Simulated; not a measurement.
# KZn4P3, PBE: a self-consistent calculation at fixed positions

Program: an electronic-structure code (development build), plane waves with its own PAW datasets. The cell is a crystal's, with a point defect. It was generated, and needn't be a real material.

## Input

Lengths are in Å, energies in eV and positions fractional. Keys for the starting density, mixing and convergence are left out.

```yaml
crystal:
  lattice:
    - [4.023468, -0.019038, 0.021953]
    - [-2.028221, 3.496667, -0.015905]
    - [0.072825, -2.340793, 11.257448]
  atoms:
    - { symbol: K, position: [0.51661, 0.040201, 0.504169] }
    - { symbol: Zn, position: [0.252917, 0.594147, 0.899478] }
    - { symbol: Zn, position: [0.705881, 0.380398, 0.066237] }
    - { symbol: P, position: [0.056318, 0.131384, 0.270439] }
    - { symbol: Zn, position: [0.929265, 0.779334, 0.729898] }
    - { symbol: P, position: [0.165758, 0.46187, 0.692426] }
    - { symbol: P, position: [0.778005, 0.467597, 0.294822] }
    - { symbol: Zn, position: [0.007944, 0.034558, 0.008742] }
kpoints:
  mp_grid: { grid: [5, 5, 2], shift: [0.0, 0.0, 0.0] }
magnetization:
  spin_polarized: false
scf:
  occupations: { method: fermi_dirac }
  lower_state_search: "off"
hamiltonian:
  pseudopotentials: { kind: paw }
  xc: pbe
basis:
  ecutwfc: 420
```

## Result

- Free energy: -17079.4614 eV per cell, -2134.9327 eV per atom (its zero depends on the PAW datasets)
- Energy extrapolated to zero smearing: -17079.4147 eV per cell
- Valence electrons: 72
- k-points at the start of the run: 26
- Spin: not polarised

Electrons near each atom are the smooth valence density's integral over a sphere (radii in Å: K 1.40, Zn 1.40, P 1.39). The spheres may overlap, only waves up to 11 Å⁻¹ are summed, and the values aren't ionic charges.

| Atom | Electrons |
|---|---|
| K 1 | 7.91 |
| Zn 2 | 11.31 |
| Zn 3 | 11.32 |
| P 4 | 4.56 |
| Zn 5 | 11.64 |
| P 6 | 4.97 |
| P 7 | 4.67 |
| Zn 8 | 11.45 |

Long-wave Fourier components of the smooth valence density, as the integral over the cell of the density times exp(-iG·r), in electrons:

| h k l | d, Å | Re | Im |
|---|---|---|---|
| 0 0 1 | 11.254 | 18.1 | 8.55 |
| 0 0 2 | 5.627 | 8.39 | -1.52 |
| 0 0 3 | 3.751 | 12.2 | -6.96 |
| 1 -1 0 | 3.477 | -0.04 | -5.88 |
| 0 1 -1 | 3.470 | 8.22 | -0.66 |
| 1 0 0 | 3.455 | 12.7 | 3.11 |
| 1 -1 1 | 3.434 | 2.77 | 3.24 |
| 0 1 0 | 3.413 | -1.16 | 1.68 |
| 1 0 -1 | 3.394 | 2.16 | -7.60 |
| 0 1 -2 | 3.226 | 14.4 | -8.71 |
| 1 -1 -1 | 3.220 | 9.13 | 0.04 |
| 1 0 1 | 3.219 | 17.7 | 6.13 |
| 1 -1 2 | 3.121 | -18.3 | 0.60 |
| 0 1 1 | 3.095 | -22.1 | -4.38 |

This state isn't known to be the ground state.
